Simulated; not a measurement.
# YSi2Rh2, PBE +U with spin-orbit coupling: a self-consistent calculation at fixed positions

Program: an electronic-structure code (development build), plane waves with its own PAW datasets. The cell matches entry 1537998 of the Crystallography Open Database, at 0.970 times its volume per atom.

## Input

Lengths are in Å, energies in eV and positions fractional. Keys for the starting density, mixing and convergence are left out.

```yaml
crystal:
  lattice:
    - [0.0, 3.990528, 0.0]
    - [3.990528, 0.0, 0.0]
    - [1.995264, 1.995264, -4.910201]
  atoms:
    - { symbol: "Y", position: [0.0, 0.0, 0.0] }
    - { symbol: Si, position: [0.375, 0.375, 0.25] }
    - { symbol: Si, position: [0.625, 0.625, 0.75] }
    - { symbol: Rh, position: [0.75, 0.25, 0.5] }
    - { symbol: Rh, position: [0.25, 0.75, 0.5] }
kpoints:
  mp_grid: { grid: [5, 5, 4], shift: [0.0, 0.0, 0.5] }
magnetization:
  noncollinear: true
  spin_orbit: true
scf:
  occupations: { method: fermi_dirac }
hamiltonian:
  pseudopotentials: { kind: paw_fr }
  xc: pbe
  hubbard:
    projectors: all-electron-ortho-atomic
    sites: [{ species: Rh, l: d, u_eff: 5.04 }]
basis:
  ecutwfc: 420
```

## Result

- Free energy: -17929.5719 eV per cell, -3585.9144 eV per atom (its zero depends on the PAW datasets)
- Energy extrapolated to zero smearing: -17929.5391 eV per cell
- Valence electrons: 53
- k-points at the start of the run: 30
- Spin: spinor wavefunctions, with every site's spin moment under 0.01 μB

Electrons near each atom are the smooth valence density's integral over a sphere (radii in Å: Y 1.40, Si 1.40, Rh 1.40). The spheres may overlap, only waves up to 11 Å⁻¹ are summed, and the values aren't ionic charges.

| Atom | Electrons |
|---|---|
| Y 1 | 8.89 |
| Si 2 | 4.02 |
| Si 3 | 4.02 |
| Rh 4 | 16.84 |
| Rh 5 | 16.84 |

Eigenvalues of the Hubbard occupation matrices (spin and orbital together):

- Rh 4 4d: 0.77 0.77 0.86 0.86 0.88 0.88 0.89 0.89 0.90 0.90
- Rh 5 4d: 0.77 0.77 0.86 0.86 0.88 0.88 0.89 0.89 0.90 0.90

Long-wave Fourier components of the smooth valence density, as its integral over the cell times exp(-iG·r), in electrons:

| h k l | d, Å | Re | Im |
|---|---|---|---|
| 0 0 1 | 4.910 | -20.5 | 0.00 |
| 0 1 0 | 3.697 | 4.03 | 0.00 |
| 0 1 1 | 3.697 | 4.03 | 0.00 |
| 1 0 0 | 3.697 | 4.03 | 0.00 |
| 1 0 1 | 3.697 | 4.03 | 0.00 |
| 1 1 1 | 2.822 | -13.9 | 0.00 |
| 1 -1 0 | 2.822 | -13.9 | 0.00 |
| 0 1 2 | 2.531 | 4.98 | 0.00 |
| 0 1 -1 | 2.531 | 4.98 | 0.00 |
| 1 0 2 | 2.531 | 4.98 | 0.00 |
| 1 0 -1 | 2.531 | 4.98 | 0.00 |
| 0 0 2 | 2.455 | 20.6 | 0.00 |
| 1 1 0 | 2.446 | 21.6 | 0.00 |
| 1 1 2 | 2.446 | 21.6 | 0.00 |

This state isn't known to be the ground state.
